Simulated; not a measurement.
# Mg2Pb2Li4, a composed functional: a self-consistent calculation at fixed positions

Program: an electronic-structure code (development build), plane waves with its own PAW datasets. The cell is strained, with displaced atoms. It was generated, and needn't be a real material.

## Input

Lengths are in Å, energies in eV and positions fractional. Keys for the starting density, mixing and convergence are left out.

```yaml
crystal:
  lattice:
    - [-3.219158, 0.011977, 3.221336]
    - [3.280918, 0.000474, 3.283096]
    - [-0.011503, 6.601188, 0.012451]
  atoms:
    - { symbol: Mg, position: [0.032928, 0.990689, 0.992461] }
    - { symbol: Mg, position: [0.47352, 0.552337, 0.47707] }
    - { symbol: Pb, position: [0.046217, 0.974488, 0.520943] }
    - { symbol: Pb, position: [0.524566, 0.471219, 0.993134] }
    - { symbol: Li, position: [0.007823, 0.421529, 0.239558] }
    - { symbol: Li, position: [0.527415, 0.020973, 0.747286] }
    - { symbol: Li, position: [0.014875, 0.51013, 0.734408] }
    - { symbol: Li, position: [0.547045, 0.092141, 0.23101] }
kpoints:
  mp_grid: { grid: [4, 4, 3], shift: [0.5, 0.5, 0.0] }
magnetization:
  spin_polarized: false
scf:
  occupations: { method: fermi_dirac, width: 0.013 }
  lower_state_search: "off"
hamiltonian:
  pseudopotentials: { kind: paw }
  xc: { exchange: pbe, correlation: pbe }
basis:
  ecutwfc: 420
```

## Result

- Free energy: -28480.1702 eV per cell, -3560.0213 eV per atom (its zero depends on the PAW datasets)
- Energy extrapolated to zero smearing: -28480.1688 eV per cell
- Valence electrons: 60
- k-points at the start of the run: 24
- Spin: not polarised

Electrons near each atom are the smooth valence density's integral over a sphere (radii in Å: Mg 1.40, Pb 1.40, Li 1.40). The spheres may overlap, only waves up to 11 Å⁻¹ are summed, and the values aren't ionic charges.

| Atom | Electrons |
|---|---|
| Mg 1 | 8.91 |
| Mg 2 | 8.94 |
| Pb 3 | 12.25 |
| Pb 4 | 12.25 |
| Li 5 | 2.91 |
| Li 6 | 2.95 |
| Li 7 | 2.94 |
| Li 8 | 3.03 |

Long-wave Fourier components of the smooth valence density, as the integral over the cell of the density times exp(-iG·r), in electrons:

| h k l | d, Å | Re | Im |
|---|---|---|---|
| 0 0 1 | 6.601 | 0.35 | 1.25 |
| 0 1 0 | 4.641 | 0.36 | 0.40 |
| 1 0 0 | 4.554 | -0.25 | -3.72 |
| 0 1 1 | 3.797 | -4.78 | -3.07 |
| 0 1 -1 | 3.796 | -1.09 | -7.77 |
| 1 0 1 | 3.758 | -2.49 | 5.95 |
| 1 0 -1 | 3.740 | -3.50 | 1.67 |
| 0 0 2 | 3.301 | 22.9 | 0.17 |
| 1 1 0 | 3.252 | 23.9 | -1.55 |
| 1 -1 0 | 3.250 | 21.0 | -4.03 |
| 1 1 1 | 2.921 | -0.07 | 1.13 |
| 1 -1 1 | 2.920 | 2.32 | -4.15 |
| 1 1 -1 | 2.913 | 0.37 | 1.43 |
| 1 -1 -1 | 2.911 | -0.44 | -4.60 |

This state isn't known to be the ground state.
